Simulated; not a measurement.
# HNa3, r2SCAN: a self-consistent calculation at fixed positions

Program: an electronic-structure code (development build), plane waves with its own PAW datasets. The cell is a known structure type with other elements put in, at an estimated volume. It was generated, and needn't be a real material.

## Input

Lengths are in Å, energies in eV and positions fractional. Keys for the starting density, mixing and convergence are left out.

```yaml
crystal:
  lattice:
    - [0.0, 3.193957, 3.193957]
    - [3.193957, 0.0, 3.193957]
    - [3.193957, 3.193957, 0.0]
  atoms:
    - { symbol: H, position: [0.0, 0.0, 0.0] }
    - { symbol: Na, position: [0.5, 0.5, 0.5] }
    - { symbol: Na, position: [0.25, 0.25, 0.25] }
    - { symbol: Na, position: [0.75, 0.75, 0.75] }
kpoints:
  mp_grid: { grid: [5, 5, 5], shift: [0.0, 0.0, 0.0] }
magnetization:
  spin_polarized: false
scf:
  occupations: { method: gaussian, width: 0.0667 }
  lower_state_search: "off"
hamiltonian:
  pseudopotentials: { kind: paw }
  xc: r2scan
basis:
  ecutwfc: 500
```

## Result

- Free energy: -4479.2287 eV per cell, -1119.8072 eV per atom (its zero depends on the PAW datasets)
- Energy extrapolated to zero smearing: -4479.2266 eV per cell
- Valence electrons: 28
- k-points at the start of the run: 10
- Spin: not polarised

Electrons near each atom are the smooth valence density's integral over a sphere (radii in Å: H 0.66, Na 1.40). The spheres may overlap, only waves up to 11 Å⁻¹ are summed, and the values aren't ionic charges.

| Atom | Electrons |
|---|---|
| H 1 | 0.54 |
| Na 2 | 8.47 |
| Na 3 | 8.40 |
| Na 4 | 8.40 |

Long-wave Fourier components of the smooth valence density, as its integral over the cell times exp(-iG·r), in electrons:

| h k l | d, Å | Re | Im |
|---|---|---|---|
| 0 0 1 | 3.688 | -6.27 | 0.00 |
| 0 1 0 | 3.688 | -6.27 | 0.00 |
| 1 0 0 | 3.688 | -6.27 | 0.00 |
| 1 1 1 | 3.688 | -6.27 | 0.00 |
| 0 1 1 | 3.194 | -6.00 | 0.00 |
| 1 0 1 | 3.194 | -6.00 | 0.00 |
| 1 1 0 | 3.194 | -6.00 | 0.00 |
| 0 1 -1 | 2.259 | 17.8 | 0.00 |
| 1 0 -1 | 2.259 | 17.8 | 0.00 |
| 1 1 2 | 2.259 | 17.8 | 0.00 |
| 1 -1 0 | 2.259 | 17.8 | 0.00 |
| 1 2 1 | 2.259 | 17.8 | 0.00 |
| 2 1 1 | 2.259 | 17.8 | 0.00 |
| 0 1 2 | 1.926 | -4.82 | 0.00 |

This state isn't known to be the ground state.
